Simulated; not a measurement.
# YSn3, a composed functional: a self-consistent calculation at fixed positions

Program: an electronic-structure code (development build), plane waves with its own PAW datasets. The cell is a crystal's, with a point defect. It was generated, and needn't be a real material.

## Input

Lengths are in Å, energies in eV and positions fractional. Keys for the starting density, mixing and convergence are left out.

```yaml
crystal:
  lattice:
    - [4.676102, -0.031603, -0.070625]
    - [-0.031603, 4.771676, 0.01186]
    - [-0.070625, 0.01186, 4.781784]
  atoms:
    - { symbol: "Y", position: [0.010861, 0.501393, 0.509799] }
    - { symbol: Sn, position: [0.500154, 0.004898, 0.502214] }
    - { symbol: Sn, position: [0.495668, 0.50471, 9.4e-05] }
    - { symbol: Sn, position: [0.00472, 0.995985, 0.004998] }
kpoints:
  mp_grid: { grid: [4, 4, 4], shift: [0.5, 0.0, 0.5] }
magnetization:
  spin_polarized: false
scf:
  occupations: { method: fermi_dirac, width: 0.0217 }
  lower_state_search: "off"
hamiltonian:
  pseudopotentials: { kind: paw }
  xc: { exchange: r2scan, correlation: pbe }
basis:
  ecutwfc: 500
```

## Result

- Free energy: -21975.4940 eV per cell, -5493.8735 eV per atom (its zero depends on the PAW datasets)
- Energy extrapolated to zero smearing: -21975.4925 eV per cell
- Valence electrons: 53
- k-points at the start of the run: 32
- Spin: not polarised

Electrons near each atom are the smooth valence density's integral over a sphere (radii in Å: Y 1.40, Sn 1.40). The spheres may overlap, only waves up to 11 Å⁻¹ are summed, and the values aren't ionic charges.

| Atom | Electrons |
|---|---|
| Y 1 | 8.77 |
| Sn 2 | 12.19 |
| Sn 3 | 12.19 |
| Sn 4 | 12.19 |

Long-wave Fourier components of the smooth valence density, as its integral over the cell times exp(-iG·r), in electrons:

| h k l | d, Å | Re | Im |
|---|---|---|---|
| 0 0 1 | 4.780 | 3.23 | 0.29 |
| 0 1 0 | 4.771 | 3.22 | 0.33 |
| 1 0 0 | 4.674 | -3.24 | -1.14 |
| 1 0 -1 | 3.393 | 3.14 | -0.07 |
| 0 1 1 | 3.385 | -3.15 | 0.20 |
| 0 1 -1 | 3.369 | -3.18 | 1.23 |
| 1 -1 0 | 3.361 | 3.14 | 0.11 |
| 1 1 0 | 3.317 | 3.19 | 0.67 |
| 1 0 1 | 3.293 | 3.21 | -0.15 |
| 1 -1 -1 | 2.782 | 27.5 | 0.60 |
| 1 1 -1 | 2.748 | 27.1 | -0.02 |
| 1 -1 1 | 2.718 | 26.7 | -0.66 |
| 1 1 1 | 2.703 | 26.6 | -1.26 |
| 0 0 2 | 2.390 | 23.2 | -1.06 |

This state isn't known to be the ground state.
